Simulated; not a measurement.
# Zn2GaCuSe4, revPBE: a self-consistent calculation at fixed positions

Program: an electronic-structure code (development build), plane waves with its own PAW datasets. The cell is a known structure type with other elements put in, at an estimated volume. It was generated, and needn't be a real material.

## Input

Lengths are in Å, energies in eV and positions fractional. Keys for the starting density, mixing and convergence are left out.

```yaml
crystal:
  lattice:
    - [0.0, 5.65784, 0.0]
    - [5.65784, 0.0, 0.0]
    - [2.82892, 2.82892, -5.585094]
  atoms:
    - { symbol: Zn, position: [0.75, 0.25, 0.5] }
    - { symbol: Zn, position: [0.25, 0.75, 0.5] }
    - { symbol: Ga, position: [0.0, 0.0, 0.0] }
    - { symbol: Cu, position: [0.5, 0.5, 0.0] }
    - { symbol: Se, position: [0.62745, 0.62745, 0.25288] }
    - { symbol: Se, position: [0.37255, 0.88033, 0.74712] }
    - { symbol: Se, position: [0.11967, 0.11967, 0.25288] }
    - { symbol: Se, position: [0.88033, 0.37255, 0.74712] }
kpoints:
  mp_grid: { grid: [4, 4, 3], shift: [0.5, 0.5, 0.5] }
magnetization:
  spin_polarized: false
scf:
  occupations: { method: fermi_dirac, width: 0.0146 }
  lower_state_search: "off"
hamiltonian:
  pseudopotentials: { kind: paw }
  xc: revpbe
basis:
  ecutwfc: 420
```

## Result

- Free energy: -38959.7951 eV per cell, -4869.9744 eV per atom (its zero depends on the PAW datasets)
- Energy extrapolated to zero smearing: -38959.7951 eV per cell
- Valence electrons: 120
- k-points at the start of the run: 16
- Spin: not polarised

Electrons near each atom are the smooth valence density's integral over a sphere (radii in Å: Zn 1.40, Ga 1.40, Cu 1.40, Se 1.40). The spheres may overlap, only waves up to 11 Å⁻¹ are summed, and the values aren't ionic charges.

| Atom | Electrons |
|---|---|
| Zn 1 | 11.34 |
| Zn 2 | 11.34 |
| Ga 3 | 12.09 |
| Cu 4 | 18.45 |
| Se 5 | 15.16 |
| Se 6 | 15.16 |
| Se 7 | 15.16 |
| Se 8 | 15.16 |

Long-wave Fourier components of the smooth valence density, as its integral over the cell times exp(-iG·r), in electrons:

| h k l | d, Å | Re | Im |
|---|---|---|---|
| 0 0 1 | 5.585 | 6.65 | 0.00 |
| 0 1 0 | 5.047 | -5.11 | 0.00 |
| 0 1 1 | 5.047 | -5.11 | 0.00 |
| 1 0 0 | 5.047 | -5.11 | 0.00 |
| 1 0 1 | 5.047 | -5.11 | 0.00 |
| 1 1 1 | 4.001 | 7.35 | 0.00 |
| 1 -1 0 | 4.001 | 7.35 | 0.00 |
| 1 1 0 | 3.252 | 42.0 | -45.8 |
| 1 1 2 | 3.252 | 42.0 | 45.8 |
| 1 -1 1 | 3.252 | 42.0 | -45.8 |
| 1 -1 -1 | 3.252 | 42.0 | 45.8 |
| 0 1 2 | 3.110 | -6.48 | 0.00 |
| 0 1 -1 | 3.110 | -6.48 | 0.00 |
| 1 0 2 | 3.110 | -6.48 | 0.00 |

This state isn't known to be the ground state.
